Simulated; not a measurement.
# O6Co2Nd2, a composed functional +U: a self-consistent calculation at fixed positions

Program: an electronic-structure code (development build), plane waves with its own PAW datasets. The cell is strained, with displaced atoms. It was generated, and needn't be a real material.

## Input

Lengths are in Å, energies in eV and positions fractional. Keys for the starting density, mixing and convergence are left out.

```yaml
crystal:
  lattice:
    - [7.65315, -0.002224, 0.002315]
    - [-0.001112, 3.83104, -0.001639]
    - [0.001157, -0.001639, 3.825112]
  atoms:
    - { symbol: O, position: [0.232494, 0.495573, 0.888283] }
    - { symbol: O, position: [0.749055, 0.471886, 0.026538] }
    - { symbol: O, position: [0.994426, 0.522041, 0.582107] }
    - { symbol: O, position: [0.519072, 0.54338, 0.556705] }
    - { symbol: O, position: [0.230303, 0.975049, 0.492616] }
    - { symbol: O, position: [0.755369, 0.992257, 0.501705] }
    - { symbol: Co, position: [0.276242, 0.516192, 0.397089] }
    - { symbol: Co, position: [0.757842, 0.469808, 0.456483] }
    - { symbol: Nd, position: [0.994186, 0.058174, 0.021956] }
    - { symbol: Nd, position: [0.504848, 0.001395, 0.984609] }
kpoints:
  mp_grid: { grid: [3, 5, 5], shift: [0.0, 0.5, 0.0] }
magnetization:
  spin_polarized: false
scf:
  occupations: { method: fermi_dirac, width: 0.013 }
hamiltonian:
  pseudopotentials: { kind: paw }
  xc: { exchange: r2scan, correlation: pbesol }
  hubbard:
    projectors: all-electron-ortho-atomic
    sites:
      - { species: Co, l: d, u_eff: 4.86 }
      - { species: Nd, l: f, u_eff: 2.01 }
basis:
  ecutwfc: 500
```

## Result

- Free energy: -28395.8701 eV per cell, -2839.5870 eV per atom (its zero depends on the PAW datasets)
- Energy extrapolated to zero smearing: -28395.8644 eV per cell
- Valence electrons: 98
- k-points at the start of the run: 38
- Spin: not polarised

Electrons near each atom are the smooth valence density's integral over a sphere (radii in Å: O 0.95, Co 1.39, Nd 1.40). The spheres may overlap, only waves up to 11 Å⁻¹ are summed, and the values aren't ionic charges.

| Atom | Electrons |
|---|---|
| O 1 | 5.72 |
| O 2 | 5.90 |
| O 3 | 5.69 |
| O 4 | 5.76 |
| O 5 | 5.71 |
| O 6 | 5.78 |
| Co 7 | 17.30 |
| Co 8 | 18.40 |
| Nd 9 | 11.36 |
| Nd 10 | 11.35 |

Eigenvalues of the Hubbard occupation matrices (for one spin):

- Co 7 3d: 0.32 0.33 0.98 0.99 1.00
- Co 8 3d: 0.30 0.34 0.98 0.99 0.99
- Nd 9 4f: 0.01 0.02 0.02 0.03 0.04 0.49 0.99
- Nd 10 4f: 0.01 0.01 0.02 0.02 0.03 0.57 0.99

Long-wave Fourier components of the smooth valence density, as its integral over the cell times exp(-iG·r), in electrons:

| h k l | d, Å | Re | Im |
|---|---|---|---|
| 1 0 0 | 7.653 | -0.26 | 1.99 |
| 0 1 0 | 3.831 | -20.9 | -2.21 |
| 2 0 0 | 3.827 | -20.1 | 3.00 |
| 0 0 1 | 3.825 | -18.1 | -5.76 |
| 1 -1 0 | 3.427 | -3.87 | 3.42 |
| 1 1 0 | 3.425 | 6.10 | -3.65 |
| 1 0 1 | 3.422 | 0.07 | -1.04 |
| 1 0 -1 | 3.421 | 1.81 | -1.85 |
| 2 -1 0 | 2.708 | 25.1 | -4.79 |
| 0 1 -1 | 2.708 | 23.8 | -8.54 |
| 2 1 0 | 2.707 | 25.7 | -3.32 |
| 2 0 1 | 2.706 | 28.2 | 7.96 |
| 0 1 1 | 2.706 | 22.2 | 0.23 |
| 2 0 -1 | 2.704 | 21.3 | -14.9 |

This state isn't known to be the ground state.
